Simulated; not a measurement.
# SrSnHB, a composed functional: a self-consistent calculation at fixed positions

Program: an electronic-structure code (development build), plane waves with its own PAW datasets. The cell is a known structure type with other elements put in, then strained and with its atoms displaced. It was generated, and needn't be a real material.

## Input

Lengths are in Å, energies in eV and positions fractional. Keys for the starting density, mixing and convergence are left out.

```yaml
crystal:
  lattice:
    - [4.281325, 0.015389, -0.030553]
    - [-2.127335, 3.75013, -0.102885]
    - [-0.035381, -0.157999, 4.794157]
  atoms:
    - { symbol: Sr, position: [0.980444, 0.998259, 0.006444] }
    - { symbol: Sn, position: [0.325563, 0.668354, 0.443959] }
    - { symbol: H, position: [0.665211, 0.339199, 0.943278] }
    - { symbol: B, position: [0.67331, 0.335692, 0.60106] }
kpoints:
  mp_grid: { grid: [5, 5, 4], shift: [0.0, 0.5, 0.0] }
magnetization:
  spin_polarized: false
scf:
  occupations: { method: fermi_dirac }
  lower_state_search: "off"
hamiltonian:
  pseudopotentials: { kind: paw }
  xc: { exchange: r2scan, correlation: pbesol }
basis:
  ecutwfc: 500
```

## Result

- Free energy: -9783.2823 eV per cell, -2445.8206 eV per atom (its zero depends on the PAW datasets)
- Energy extrapolated to zero smearing: -9783.2822 eV per cell
- Valence electrons: 28
- k-points at the start of the run: 51
- Spin: not polarised

Electrons near each atom are the smooth valence density's integral over a sphere (radii in Å: Sr 1.40, Sn 1.40, H 0.66, B 1.15). The spheres may overlap, only waves up to 11 Å⁻¹ are summed, and the values aren't ionic charges.

| Atom | Electrons |
|---|---|
| Sr 1 | 8.05 |
| Sn 2 | 12.29 |
| H 3 | 0.65 |
| B 4 | 2.35 |

Long-wave Fourier components of the smooth valence density, as its integral over the cell times exp(-iG·r), in electrons:

| h k l | d, Å | Re | Im |
|---|---|---|---|
| 0 0 1 | 4.787 | -4.32 | -2.49 |
| 0 1 0 | 3.752 | -0.42 | 6.30 |
| 1 0 0 | 3.729 | 0.01 | -5.63 |
| 1 -1 0 | 3.708 | -0.96 | 6.48 |
| 0 1 -1 | 3.050 | 5.26 | -7.02 |
| 1 0 -1 | 3.007 | 11.8 | 6.31 |
| 1 -1 1 | 2.959 | 12.2 | -4.57 |
| 1 -1 -1 | 2.904 | 5.50 | -6.28 |
| 1 0 1 | 2.880 | 4.54 | 7.39 |
| 0 1 1 | 2.865 | 11.3 | -5.29 |
| 0 0 2 | 2.393 | 8.96 | 3.48 |
| 1 1 0 | 2.166 | 9.51 | 0.56 |
| 1 -2 0 | 2.154 | 9.42 | 0.71 |
| 2 -1 0 | 2.140 | 9.25 | 1.24 |

This state isn't known to be the ground state.
